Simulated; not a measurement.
# Nd4Co2InGe4, r2SCAN: a self-consistent calculation at fixed positions

Program: an electronic-structure code (development build), plane waves with its own PAW datasets. The cell is a known structure type with other elements put in, at an estimated volume. It was generated, and needn't be a real material.

## Input

Lengths are in Å, energies in eV and positions fractional. Keys for the starting density, mixing and convergence are left out.

```yaml
crystal:
  lattice:
    - [0.0, 4.292408, 0.0]
    - [7.934809, -2.146204, 0.0]
    - [2.104278, 0.0, -6.854965]
  atoms:
    - { symbol: Nd, position: [0.34754, 0.69508, 0.93785] }
    - { symbol: Nd, position: [0.65246, 0.30492, 0.06215] }
    - { symbol: Nd, position: [0.58823, 0.17646, 0.62154] }
    - { symbol: Nd, position: [0.41177, 0.82354, 0.37846] }
    - { symbol: Co, position: [0.21763, 0.43526, 0.37238] }
    - { symbol: Co, position: [0.78237, 0.56474, 0.62762] }
    - { symbol: In, position: [0.0, 0.0, 0.0] }
    - { symbol: Ge, position: [0.0659, 0.1318, 0.34579] }
    - { symbol: Ge, position: [0.9341, 0.8682, 0.65421] }
    - { symbol: Ge, position: [0.20913, 0.41826, 0.72435] }
    - { symbol: Ge, position: [0.79087, 0.58174, 0.27565] }
kpoints:
  mp_grid: { grid: [4, 3, 3], shift: [0.5, 0.5, 0.0] }
magnetization:
  spin_polarized: false
scf:
  occupations: { method: fermi_dirac }
  lower_state_search: standard
hamiltonian:
  pseudopotentials: { kind: paw }
  xc: r2scan
basis:
  ecutwfc: 500
```

## Result

- Free energy: -62463.7306 eV per cell, -5678.5210 eV per atom (its zero depends on the PAW datasets)
- Energy extrapolated to zero smearing: -62463.0192 eV per cell
- Valence electrons: 159
- k-points at the start of the run: 18
- Spin: not polarised

Electrons near each atom are the smooth valence density's integral over a sphere (radii in Å: Nd 1.40, Co 1.39, In 1.40, Ge 1.40). The spheres may overlap, only waves up to 11 Å⁻¹ are summed, and the values aren't ionic charges.

| Atom | Electrons |
|---|---|
| Nd 1 | 11.55 |
| Nd 2 | 11.55 |
| Nd 3 | 11.59 |
| Nd 4 | 11.59 |
| Co 5 | 16.74 |
| Co 6 | 16.74 |
| In 7 | 11.48 |
| Ge 8 | 13.17 |
| Ge 9 | 13.17 |
| Ge 10 | 13.16 |
| Ge 11 | 13.16 |

Long-wave Fourier components of the smooth valence density, as its integral over the cell times exp(-iG·r), in electrons:

| h k l | d, Å | Re | Im |
|---|---|---|---|
| 0 1 0 | 7.585 | -20.4 | 0.00 |
| 0 0 1 | 6.855 | -24.7 | 0.00 |
| 0 1 1 | 6.044 | 4.58 | 0.00 |
| 0 1 -1 | 4.474 | 17.3 | 0.00 |
| 1 0 0 | 4.130 | 16.1 | 0.00 |
| 1 -1 0 | 4.130 | 16.1 | 0.00 |
| 0 2 1 | 3.829 | -18.3 | 0.00 |
| 0 2 0 | 3.793 | 14.7 | 0.00 |
| 1 0 1 | 3.670 | -12.7 | 0.00 |
| 1 -1 -1 | 3.670 | -12.7 | 0.00 |
| 0 1 2 | 3.537 | 16.2 | 0.00 |
| 0 0 2 | 3.428 | -8.34 | 0.00 |
| 1 0 -1 | 3.419 | 1.06 | 0.00 |
| 1 -1 1 | 3.419 | 1.06 | 0.00 |

This state isn't known to be the ground state.
